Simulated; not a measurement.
# Br2N2Ti2, PBEsol: a self-consistent calculation at fixed positions

Program: an electronic-structure code (development build), plane waves with its own PAW datasets. The cell is a known structure type with other elements put in, at an estimated volume. It was generated, and needn't be a real material.

## Input

Lengths are in Å, energies in eV and positions fractional. Keys for the starting density, mixing and convergence are left out.

```yaml
crystal:
  lattice:
    - [4.076426, 0.0, 0.0]
    - [0.0, 3.37338, 0.0]
    - [0.0, 0.0, 8.079338]
  atoms:
    - { symbol: Br, position: [0.0, 0.0, 0.33] }
    - { symbol: Br, position: [0.5, 0.5, 0.67] }
    - { symbol: "N", position: [0.0, 0.0, 0.95] }
    - { symbol: "N", position: [0.5, 0.5, 0.05] }
    - { symbol: Ti, position: [0.0, 0.5, 0.1] }
    - { symbol: Ti, position: [0.5, 0.0, 0.9] }
kpoints:
  mp_grid: { grid: [5, 5, 3], shift: [0.0, 0.5, 0.0] }
magnetization:
  spin_polarized: false
scf:
  occupations: { method: fermi_dirac, width: 0.0308 }
  lower_state_search: "off"
hamiltonian:
  pseudopotentials: { kind: paw }
  xc: pbesol
basis:
  ecutwfc: 420
```

## Result

- Free energy: -11186.0531 eV per cell, -1864.3422 eV per atom (its zero depends on the PAW datasets)
- Energy extrapolated to zero smearing: -11186.0531 eV per cell
- Valence electrons: 48
- k-points at the start of the run: 18
- Spin: not polarised

Electrons near each atom are the smooth valence density's integral over a sphere (radii in Å: Br 1.40, N 1.02, Ti 1.40). The spheres may overlap, only waves up to 11 Å⁻¹ are summed, and the values aren't ionic charges.

| Atom | Electrons |
|---|---|
| Br 1 | 6.14 |
| Br 2 | 6.14 |
| N 3 | 4.86 |
| N 4 | 4.86 |
| Ti 5 | 11.33 |
| Ti 6 | 11.33 |

Long-wave Fourier components of the smooth valence density, as its integral over the cell times exp(-iG·r), in electrons:

| h k l | d, Å | Re | Im |
|---|---|---|---|
| 0 0 1 | 8.079 | 20.8 | 0.00 |
| 0 0 2 | 4.040 | 7.42 | 0.00 |
| 1 0 1 | 3.639 | 0.00 | -13.8 |
| 1 0 -1 | 3.639 | 0.00 | 13.8 |
| 0 1 1 | 3.113 | 0.00 | 5.45 |
| 0 1 -1 | 3.113 | 0.00 | -5.45 |
| 1 0 2 | 2.869 | 0.00 | -5.00 |
| 1 0 -2 | 2.869 | 0.00 | 5.00 |
| 0 0 3 | 2.693 | 4.21 | 0.00 |
| 1 1 0 | 2.599 | -2.55 | 0.00 |
| 1 -1 0 | 2.599 | -2.55 | 0.00 |
| 0 1 2 | 2.589 | 0.00 | 19.0 |
| 0 1 -2 | 2.589 | 0.00 | -19.0 |
| 1 1 1 | 2.474 | -6.16 | 0.00 |

This state isn't known to be the ground state.
